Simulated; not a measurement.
# Cd2C2O6, Hartree-Fock: a self-consistent calculation at fixed positions

Program: an electronic-structure code (development build), plane waves with its own PAW datasets. The cell matches entry 1011341 of the Crystallography Open Database, at 1.014 times its volume per atom.

## Input

Lengths are in Å, energies in eV and positions fractional. Keys for the starting density, mixing and convergence are left out.

```yaml
crystal:
  lattice:
    - [1.984124, -4.519974, 0.0]
    - [1.984124, -1.824494, -4.135372]
    - [4.156329, 1.824494, 4.135372]
  atoms:
    - { symbol: Cd, position: [0.0, 0.0, 0.0] }
    - { symbol: Cd, position: [0.5, 0.0, 0.5] }
    - { symbol: C, position: [0.75, 0.5, 0.75] }
    - { symbol: C, position: [0.25, 0.5, 0.25] }
    - { symbol: O, position: [0.25, 0.5, 0.75] }
    - { symbol: O, position: [0.25, 0.0, 0.75] }
    - { symbol: O, position: [0.75, 0.0, 0.75] }
    - { symbol: O, position: [0.75, 0.5, 0.25] }
    - { symbol: O, position: [0.75, 0.0, 0.25] }
    - { symbol: O, position: [0.25, 0.0, 0.25] }
kpoints:
  mp_grid: { grid: [3, 3, 2], shift: [0, 0, 0] }
magnetization:
  spin_polarized: false
scf:
  occupations: { method: fermi_dirac }
hamiltonian:
  pseudopotentials: { kind: paw }
  xc: hf
basis:
  ecutwfc: 420
```

## Result

The hybrid ran on the mesh above. Its free energy and density were then corrected to a 4×5×4 mesh, by adding the change that a PBE run showed between the two meshes.

- Free energy: -20189.3215 eV per cell, -2018.9322 eV per atom (its zero depends on the PAW datasets)
- Valence electrons: 84
- k-points at the start of the run: 8
- Spin: not polarised

Electrons near each atom are the smooth valence density's integral over a sphere (radii in Å: Cd 1.40, C 1.06, O 0.95). The spheres may overlap, only waves up to 11 Å⁻¹ are summed, and the values aren't ionic charges.

| Atom | Electrons |
|---|---|
| Cd 1 | 19.89 |
| Cd 2 | 19.89 |
| C 3 | 2.27 |
| C 4 | 2.27 |
| O 5 | 5.67 |
| O 6 | 5.67 |
| O 7 | 5.67 |
| O 8 | 5.67 |
| O 9 | 5.67 |
| O 10 | 5.67 |

Long-wave Fourier components of the smooth valence density, as its integral over the cell times exp(-iG·r), in electrons:

| h k l | d, Å | Re | Im |
|---|---|---|---|
| 1 0 1 | 3.787 | 36.3 | 0.00 |
| 1 1 -1 | 3.787 | 36.3 | 0.00 |
| 0 1 0 | 3.787 | 36.3 | 0.00 |
| 1 0 -1 | 2.951 | 20.6 | 0.00 |
| 1 1 1 | 2.951 | 20.6 | 0.00 |
| 0 1 -2 | 2.951 | 20.6 | 0.00 |
| 0 0 2 | 2.720 | -3.23 | 0.00 |
| 2 1 0 | 2.468 | 17.5 | 0.00 |
| 1 -1 1 | 2.468 | 17.5 | 0.00 |
| 1 2 -1 | 2.468 | 17.5 | 0.00 |
| 2 0 0 | 2.068 | -1.04 | 0.00 |
| 2 2 0 | 2.068 | -1.04 | 0.00 |
| 0 2 -2 | 2.068 | -1.00 | 0.00 |
| 2 0 2 | 1.893 | 35.3 | 0.00 |

This state isn't known to be the ground state.
